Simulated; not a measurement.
# SnF2NH4, r2SCAN: a self-consistent calculation at fixed positions

Program: an electronic-structure code (development build), plane waves with its own PAW datasets. The cell is a crystal's, with a point defect. It was generated, and needn't be a real material.

## Input

Lengths are in Å, energies in eV and positions fractional. Keys for the starting density, mixing and convergence are left out.

```yaml
crystal:
  lattice:
    - [-0.04256, 3.307137, 0.000532]
    - [5.40035, -1.72361, 0.007417]
    - [1.366491, -0.018679, -4.88775]
  atoms:
    - { symbol: Sn, position: [0.007755, 0.998673, 0.009765] }
    - { symbol: F, position: [0.878095, 0.757646, 0.734486] }
    - { symbol: F, position: [0.109925, 0.211631, 0.269264] }
    - { symbol: "N", position: [0.630352, 0.221618, 0.76631] }
    - { symbol: H, position: [0.62557, 0.238873, 0.555395] }
    - { symbol: H, position: [0.389257, 0.782306, 0.449959] }
    - { symbol: H, position: [0.705701, 0.394059, 0.783857] }
    - { symbol: H, position: [0.293573, 0.592776, 0.216613] }
kpoints:
  mp_grid: { grid: [6, 4, 4], shift: [0.0, 0.5, 0.0] }
magnetization:
  spin_polarized: true
scf:
  occupations: { method: gaussian, width: 0.0147 }
hamiltonian:
  pseudopotentials: { kind: paw }
  xc: r2scan
total_charge: 2
basis:
  ecutwfc: 500
```

## Result

- Free energy: -8108.0375 eV per cell, -1013.5047 eV per atom (its zero depends on the PAW datasets)
- Energy extrapolated to zero smearing: -8108.0374 eV per cell
- Valence electrons: 35
- k-points at the start of the run: 48
- Spin: collinear
- Total spin moment of the cell: about -1.0 μB

Electrons near each atom are the smooth valence density's integral over a sphere (radii in Å: Sn 1.40, F 0.96, N 1.02, H 0.66). The spheres may overlap, only waves up to 11 Å⁻¹ are summed, and the values aren't ionic charges. The spin moments are the program's own, from other spheres that don't overlap.

| Atom | Electrons | Spin moment, μB |
|---|---|---|
| Sn 1 | 11.91 | 0.00 |
| F 2 | 6.53 | -0.13 |
| F 3 | 6.61 | -0.05 |
| N 4 | 5.11 | -0.12 |
| H 5 | 0.84 | 0.00 |
| H 6 | 0.28 | -0.05 |
| H 7 | 1.05 | 0.00 |
| H 8 | 0.31 | -0.17 |

Long-wave Fourier components of the smooth valence density, as its integral over the cell times exp(-iG·r), in electrons:

| h k l | d, Å | Re | Im |
|---|---|---|---|
| 0 1 0 | 5.181 | 12.5 | -4.25 |
| 0 0 1 | 4.890 | 8.65 | 3.82 |
| 0 1 1 | 4.155 | 2.28 | -1.25 |
| 1 -1 0 | 3.173 | 12.7 | -3.03 |
| 0 1 -1 | 3.159 | 14.4 | 0.82 |
| 1 0 0 | 3.127 | 13.1 | 2.64 |
| 1 -1 -1 | 2.768 | -2.48 | 2.99 |
| 1 0 1 | 2.736 | -3.32 | -3.02 |
| 0 2 1 | 2.595 | 6.05 | -3.51 |
| 0 2 0 | 2.591 | -5.52 | -2.67 |
| 1 -1 1 | 2.567 | 15.1 | -3.88 |
| 1 0 -1 | 2.543 | 15.9 | 2.56 |
| 0 1 2 | 2.482 | 7.79 | 2.02 |
| 0 0 2 | 2.445 | -5.51 | 0.00 |

This state isn't known to be the ground state.
